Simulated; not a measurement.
# TeNi3Cu6, r2SCAN: a self-consistent calculation at fixed positions

Program: an electronic-structure code (development build), plane waves with its own PAW datasets. The cell is a known structure type with other elements put in, at an estimated volume. It was generated, and needn't be a real material.

## Input

Lengths are in Å, energies in eV and positions fractional. Keys for the starting density, mixing and convergence are left out.

```yaml
crystal:
  lattice:
    - [5.547256, 0.0, 0.0]
    - [-2.773628, 4.804067, 0.0]
    - [-2.773628, 1.601356, 4.98416]
  atoms:
    - { symbol: Te, position: [0.148, 0.852, 0.444] }
    - { symbol: Ni, position: [0.648, 0.352, 0.944] }
    - { symbol: Ni, position: [0.352, 0.648, 0.056] }
    - { symbol: Cu, position: [0.444, 0.25, 0.25] }
    - { symbol: Cu, position: [0.75, 0.944, 0.25] }
    - { symbol: Cu, position: [0.056, 0.556, 0.25] }
    - { symbol: Ni, position: [0.852, 0.148, 0.556] }
    - { symbol: Cu, position: [0.556, 0.75, 0.75] }
    - { symbol: Cu, position: [0.25, 0.056, 0.75] }
    - { symbol: Cu, position: [0.944, 0.444, 0.75] }
kpoints:
  mp_grid: { grid: [4, 4, 4], shift: [0.0, 0.0, 0.5] }
magnetization:
  spin_polarized: false
scf:
  occupations: { method: gaussian, width: 0.0191 }
  lower_state_search: "off"
hamiltonian:
  pseudopotentials: { kind: paw }
  xc: r2scan
basis:
  ecutwfc: 500
```

## Result

- Free energy: -64306.5235 eV per cell, -6430.6523 eV per atom (its zero depends on the PAW datasets)
- Energy extrapolated to zero smearing: -64306.5224 eV per cell
- Valence electrons: 184
- k-points at the start of the run: 12
- Spin: not polarised

Electrons near each atom are the smooth valence density's integral over a sphere (radii in Å: Te 1.40, Ni 1.38, Cu 1.40). The spheres may overlap, only waves up to 11 Å⁻¹ are summed, and the values aren't ionic charges.

| Atom | Electrons |
|---|---|
| Te 1 | 15.13 |
| Ni 2 | 18.22 |
| Ni 3 | 18.23 |
| Cu 4 | 19.17 |
| Cu 5 | 19.17 |
| Cu 6 | 19.17 |
| Ni 7 | 18.23 |
| Cu 8 | 19.13 |
| Cu 9 | 19.13 |
| Cu 10 | 19.13 |

Long-wave Fourier components of the smooth valence density, as its integral over the cell times exp(-iG·r), in electrons:

| h k l | d, Å | Re | Im |
|---|---|---|---|
| 0 0 1 | 4.984 | 3.18 | 1.14 |
| 0 1 0 | 4.574 | -2.11 | -2.83 |
| 1 0 0 | 4.574 | -2.11 | 2.83 |
| 1 -1 -1 | 4.574 | -2.11 | -2.83 |
| 1 0 -1 | 4.042 | -26.5 | -3.61 |
| 0 1 1 | 4.042 | -26.5 | 3.61 |
| 1 -1 0 | 4.042 | -26.5 | 3.61 |
| 0 1 -1 | 2.950 | -32.8 | 2.39 |
| 1 0 1 | 2.950 | -32.8 | -2.39 |
| 1 -1 -2 | 2.950 | -32.8 | 2.39 |
| 1 1 0 | 2.774 | 7.39 | 0.03 |
| 1 -2 -1 | 2.774 | 7.39 | 0.03 |
| 2 -1 -1 | 2.774 | 7.39 | -0.03 |
| 0 1 2 | 2.539 | 0.24 | -4.52 |

This state isn't known to be the ground state.
